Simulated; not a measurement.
# Au2Rb2Se2, revPBE: a self-consistent calculation at fixed positions

Program: an electronic-structure code (development build), plane waves with its own PAW datasets. The cell is strained, with displaced atoms. It was generated, and needn't be a real material.

## Input

Lengths are in Å, energies in eV and positions fractional. Keys for the starting density, mixing and convergence are left out.

```yaml
crystal:
  lattice:
    - [3.304112, 4.160533, 0.107823]
    - [3.403959, -4.241806, -0.087779]
    - [-0.019932, -0.158322, -6.751362]
  atoms:
    - { symbol: Au, position: [0.025148, 0.034638, 0.016399] }
    - { symbol: Au, position: [0.987153, 0.993428, 0.521572] }
    - { symbol: Rb, position: [0.386249, 0.63252, 0.746829] }
    - { symbol: Rb, position: [0.680629, 0.380695, 0.257277] }
    - { symbol: Se, position: [0.808725, 0.211166, 0.768] }
    - { symbol: Se, position: [0.201552, 0.814605, 0.257563] }
kpoints:
  mp_grid: { grid: [4, 4, 3], shift: [0.5, 0.5, 0.0] }
magnetization:
  spin_polarized: false
scf:
  occupations: { method: fermi_dirac }
  lower_state_search: "off"
hamiltonian:
  pseudopotentials: { kind: paw }
  xc: revpbe
basis:
  ecutwfc: 420
```

## Result

- Free energy: -43814.0084 eV per cell, -7302.3347 eV per atom (its zero depends on the PAW datasets)
- Energy extrapolated to zero smearing: -43814.0084 eV per cell
- Valence electrons: 88
- k-points at the start of the run: 24
- Spin: not polarised

Electrons near each atom are the smooth valence density's integral over a sphere (radii in Å: Au 1.40, Rb 1.40, Se 1.40). The spheres may overlap, only waves up to 11 Å⁻¹ are summed, and the values aren't ionic charges.

| Atom | Electrons |
|---|---|
| Au 1 | 18.10 |
| Au 2 | 17.90 |
| Rb 3 | 7.47 |
| Rb 4 | 7.48 |
| Se 5 | 15.33 |
| Se 6 | 15.30 |

Long-wave Fourier components of the smooth valence density, as the integral over the cell of the density times exp(-iG·r), in electrons:

| h k l | d, Å | Re | Im |
|---|---|---|---|
| 0 0 1 | 6.746 | 0.52 | 0.47 |
| 0 1 0 | 5.302 | 31.5 | -3.15 |
| 1 0 0 | 5.179 | 33.2 | 0.14 |
| 0 1 1 | 4.219 | 15.9 | -6.86 |
| 1 -1 0 | 4.197 | 7.04 | 0.73 |
| 1 0 -1 | 4.177 | 16.2 | -1.01 |
| 0 1 -1 | 4.120 | -15.7 | -4.47 |
| 1 0 1 | 4.042 | -15.2 | -2.30 |
| 1 -1 -1 | 3.641 | 24.3 | 0.08 |
| 1 -1 1 | 3.491 | -24.7 | 2.94 |
| 0 0 2 | 3.373 | -7.77 | -2.09 |
| 1 1 0 | 3.353 | 56.5 | -8.06 |
| 1 1 -1 | 3.011 | 1.19 | -6.32 |
| 1 1 1 | 2.995 | -1.70 | -5.00 |

This state isn't known to be the ground state.
